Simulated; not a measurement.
# Fe2Cd2O8, a composed functional: a self-consistent calculation at fixed positions

Program: an electronic-structure code (development build), plane waves with its own PAW datasets. The cell is a known structure type with other elements put in, then strained and with its atoms displaced. It was generated, and needn't be a real material.

## Input

Lengths are in Å, energies in eV and positions fractional. Keys for the starting density, mixing and convergence are left out.

```yaml
crystal:
  lattice:
    - [5.08091, 0.00201, 0.010532]
    - [0.002357, 5.94152, 0.035339]
    - [-0.247889, 0.031739, 5.372705]
  atoms:
    - { symbol: Fe, position: [0.00174, 0.148802, 0.260221] }
    - { symbol: Fe, position: [0.99963, 0.824718, 0.769416] }
    - { symbol: Cd, position: [0.528197, 0.682686, 0.254405] }
    - { symbol: Cd, position: [0.490707, 0.331165, 0.727559] }
    - { symbol: O, position: [0.226326, 0.101786, 0.923652] }
    - { symbol: O, position: [0.757023, 0.143347, 0.546502] }
    - { symbol: O, position: [0.786914, 0.91153, 0.060699] }
    - { symbol: O, position: [0.209672, 0.888488, 0.433274] }
    - { symbol: O, position: [0.258541, 0.38871, 0.389698] }
    - { symbol: O, position: [0.802927, 0.362306, 0.142365] }
    - { symbol: O, position: [0.754092, 0.647064, 0.628434] }
    - { symbol: O, position: [0.256752, 0.620804, 0.884317] }
kpoints:
  mp_grid: { grid: [4, 3, 4], shift: [0.5, 0.5, 0.0] }
magnetization:
  spin_polarized: false
scf:
  occupations: { method: fermi_dirac }
  lower_state_search: "off"
hamiltonian:
  pseudopotentials: { kind: paw }
  xc: { exchange: { slater: 0.15, rpbe: 0.85 }, correlation: lda }
basis:
  ecutwfc: 420
```

## Result

- Free energy: -30150.2295 eV per cell, -2512.5191 eV per atom (its zero depends on the PAW datasets)
- Energy extrapolated to zero smearing: -30149.9765 eV per cell
- Valence electrons: 120
- k-points at the start of the run: 24
- Spin: not polarised

Electrons near each atom are the smooth valence density's integral over a sphere (radii in Å: Fe 1.40, Cd 1.40, O 0.95). The spheres may overlap, only waves up to 11 Å⁻¹ are summed, and the values aren't ionic charges.

| Atom | Electrons |
|---|---|
| Fe 1 | 16.22 |
| Fe 2 | 16.06 |
| Cd 3 | 18.60 |
| Cd 4 | 18.79 |
| O 5 | 5.45 |
| O 6 | 5.49 |
| O 7 | 5.51 |
| O 8 | 5.47 |
| O 9 | 5.48 |
| O 10 | 5.51 |
| O 11 | 5.54 |
| O 12 | 5.49 |

Long-wave Fourier components of the smooth valence density, as its integral over the cell times exp(-iG·r), in electrons:

| h k l | d, Å | Re | Im |
|---|---|---|---|
| 0 1 0 | 5.941 | 0.75 | 1.19 |
| 0 0 1 | 5.373 | -2.93 | -0.57 |
| 1 0 0 | 5.076 | -1.02 | 1.59 |
| 0 1 1 | 4.009 | 3.55 | 1.15 |
| 0 1 -1 | 3.962 | 2.18 | 7.04 |
| 1 1 0 | 3.862 | 26.6 | 0.63 |
| 1 -1 0 | 3.857 | 30.7 | -0.12 |
| 1 0 -1 | 3.774 | 0.37 | 1.23 |
| 1 0 1 | 3.611 | 8.68 | -2.32 |
| 1 -1 -1 | 3.196 | -43.2 | 1.67 |
| 1 1 -1 | 3.175 | 42.2 | 0.12 |
| 1 1 1 | 3.098 | -46.4 | -0.72 |
| 1 -1 1 | 3.074 | 42.5 | 1.24 |
| 0 2 0 | 2.971 | -23.7 | -0.45 |

This state isn't known to be the ground state.
